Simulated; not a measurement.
# Pt2Cr4Te8, r2SCAN: a self-consistent calculation at fixed positions

Program: an electronic-structure code (development build), plane waves with its own PAW datasets. The cell is a known structure type with other elements put in, then strained and with its atoms displaced. It was generated, and needn't be a real material.

## Input

Lengths are in Å, energies in eV and positions fractional. Keys for the starting density, mixing and convergence are left out.

```yaml
crystal:
  lattice:
    - [0.011141, 5.468061, 5.51606]
    - [5.711415, -0.060848, 5.588049]
    - [5.576431, 5.405067, 0.074136]
  atoms:
    - { symbol: Pt, position: [0.132796, 0.125311, 0.119959] }
    - { symbol: Pt, position: [0.868844, 0.883591, 0.874991] }
    - { symbol: Cr, position: [0.509488, 0.49649, 0.488969] }
    - { symbol: Cr, position: [0.999732, 0.505044, 0.500338] }
    - { symbol: Cr, position: [0.498019, 0.50183, 0.998035] }
    - { symbol: Cr, position: [0.491724, 0.013224, 0.50326] }
    - { symbol: Te, position: [0.258689, 0.269259, 0.264441] }
    - { symbol: Te, position: [0.291301, 0.729153, 0.736856] }
    - { symbol: Te, position: [0.255935, 0.255597, 0.723612] }
    - { symbol: Te, position: [0.742869, 0.286804, 0.734672] }
    - { symbol: Te, position: [0.714101, 0.267158, 0.263091] }
    - { symbol: Te, position: [0.736392, 0.729869, 0.732696] }
    - { symbol: Te, position: [0.263496, 0.712212, 0.263112] }
    - { symbol: Te, position: [0.729503, 0.729556, 0.289692] }
kpoints:
  mp_grid: { grid: [3, 3, 3], shift: [0.5, 0.5, 0.0] }
magnetization:
  spin_polarized: false
scf:
  occupations: { method: fermi_dirac }
  lower_state_search: "off"
hamiltonian:
  pseudopotentials: { kind: paw }
  xc: r2scan
basis:
  ecutwfc: 500
```

## Result

- Free energy: -94560.3233 eV per cell, -6754.3088 eV per atom (its zero depends on the PAW datasets)
- Energy extrapolated to zero smearing: -94559.9453 eV per cell
- Valence electrons: 220
- k-points at the start of the run: 14
- Spin: not polarised

Electrons near each atom are the smooth valence density's integral over a sphere (radii in Å: Pt 1.40, Cr 1.40, Te 1.40). The spheres may overlap, only waves up to 11 Å⁻¹ are summed, and the values aren't ionic charges.

| Atom | Electrons |
|---|---|
| Pt 1 | 17.05 |
| Pt 2 | 16.98 |
| Cr 3 | 13.54 |
| Cr 4 | 13.50 |
| Cr 5 | 13.50 |
| Cr 6 | 13.41 |
| Te 7 | 14.24 |
| Te 8 | 14.20 |
| Te 9 | 14.28 |
| Te 10 | 14.23 |
| Te 11 | 14.24 |
| Te 12 | 14.24 |
| Te 13 | 14.23 |
| Te 14 | 14.23 |

Long-wave Fourier components of the smooth valence density, as its integral over the cell times exp(-iG·r), in electrons:

| h k l | d, Å | Re | Im |
|---|---|---|---|
| 0 1 0 | 6.497 | -17.6 | -1.60 |
| 1 1 1 | 6.403 | 15.1 | -0.64 |
| 1 0 0 | 6.388 | -16.3 | -0.13 |
| 0 0 1 | 6.292 | -15.4 | 0.13 |
| 0 1 1 | 5.636 | 2.04 | 1.73 |
| 1 1 0 | 5.514 | -0.15 | -3.16 |
| 1 0 1 | 5.466 | -0.71 | -0.44 |
| 1 2 1 | 3.994 | -29.7 | -0.89 |
| 1 -1 0 | 3.968 | 29.1 | -0.48 |
| 1 0 -1 | 3.891 | 28.4 | -3.21 |
| 2 1 1 | 3.883 | -28.5 | -1.42 |
| 1 1 2 | 3.881 | -28.8 | 3.69 |
| 0 1 -1 | 3.880 | 28.5 | -2.78 |
| 0 2 1 | 3.428 | -29.1 | 2.17 |

This state isn't known to be the ground state.
